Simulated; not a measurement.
# Ge4N4O2, r2SCAN: a self-consistent calculation at fixed positions

Program: an electronic-structure code (development build), plane waves with its own PAW datasets. The cell is strained, with displaced atoms. It was generated, and needn't be a real material.

## Input

Lengths are in Å, energies in eV and positions fractional. Keys for the starting density, mixing and convergence are left out.

```yaml
crystal:
  lattice:
    - [4.62008, 2.882434, -0.112385]
    - [4.594795, -2.841479, -0.012815]
    - [0.0686, 0.088369, -5.254494]
  atoms:
    - { symbol: Ge, position: [0.353199, 0.016669, 0.703045] }
    - { symbol: Ge, position: [0.678133, 0.000949, 0.183399] }
    - { symbol: Ge, position: [0.968511, 0.68808, 0.670375] }
    - { symbol: Ge, position: [0.01164, 0.316685, 0.132494] }
    - { symbol: "N", position: [0.329596, 0.041714, 0.328123] }
    - { symbol: "N", position: [0.675055, 0.947033, 0.856969] }
    - { symbol: "N", position: [0.897919, 0.656836, 0.311092] }
    - { symbol: "N", position: [0.046006, 0.345997, 0.862023] }
    - { symbol: O, position: [0.257496, 0.696351, 0.769686] }
    - { symbol: O, position: [0.719791, 0.236275, 0.26491] }
kpoints:
  mp_grid: { grid: [4, 4, 4], shift: [0.5, 0.5, 0.5] }
magnetization:
  spin_polarized: false
scf:
  occupations: { method: fermi_dirac }
  lower_state_search: "off"
hamiltonian:
  pseudopotentials: { kind: paw }
  xc: r2scan
basis:
  ecutwfc: 500
```

## Result

- Free energy: -19881.8666 eV per cell, -1988.1867 eV per atom (its zero depends on the PAW datasets)
- Energy extrapolated to zero smearing: -19881.8666 eV per cell
- Valence electrons: 88
- k-points at the start of the run: 32
- Spin: not polarised

Electrons near each atom are the smooth valence density's integral over a sphere (radii in Å: Ge 1.40, N 1.02, O 0.95). The spheres may overlap, only waves up to 11 Å⁻¹ are summed, and the values aren't ionic charges.

| Atom | Electrons |
|---|---|
| Ge 1 | 13.47 |
| Ge 2 | 15.92 |
| Ge 3 | 14.20 |
| Ge 4 | 14.98 |
| N 5 | 4.87 |
| N 6 | 5.24 |
| N 7 | 5.02 |
| N 8 | 5.57 |
| O 9 | 5.75 |
| O 10 | 6.11 |

Long-wave Fourier components of the smooth valence density, as the integral over the cell of the density times exp(-iG·r), in electrons:

| h k l | d, Å | Re | Im |
|---|---|---|---|
| 0 0 1 | 5.251 | 5.69 | 0.77 |
| 1 0 0 | 4.878 | 13.2 | 3.96 |
| 0 1 0 | 4.843 | 16.0 | -1.06 |
| 1 1 0 | 4.606 | -27.6 | 3.03 |
| 1 0 1 | 3.653 | 24.4 | 6.26 |
| 0 1 -1 | 3.587 | 20.1 | -9.55 |
| 0 1 1 | 3.534 | -20.2 | -13.7 |
| 1 1 1 | 3.509 | -1.40 | -6.04 |
| 1 0 -1 | 3.500 | -17.6 | 5.35 |
| 1 1 -1 | 3.418 | -1.16 | -0.36 |
| 1 -1 0 | 2.861 | -24.4 | 1.27 |
| 2 1 0 | 2.715 | -27.2 | -1.95 |
| 1 2 0 | 2.696 | -27.2 | 1.21 |
| 0 0 2 | 2.625 | -32.2 | -14.8 |

This state isn't known to be the ground state.
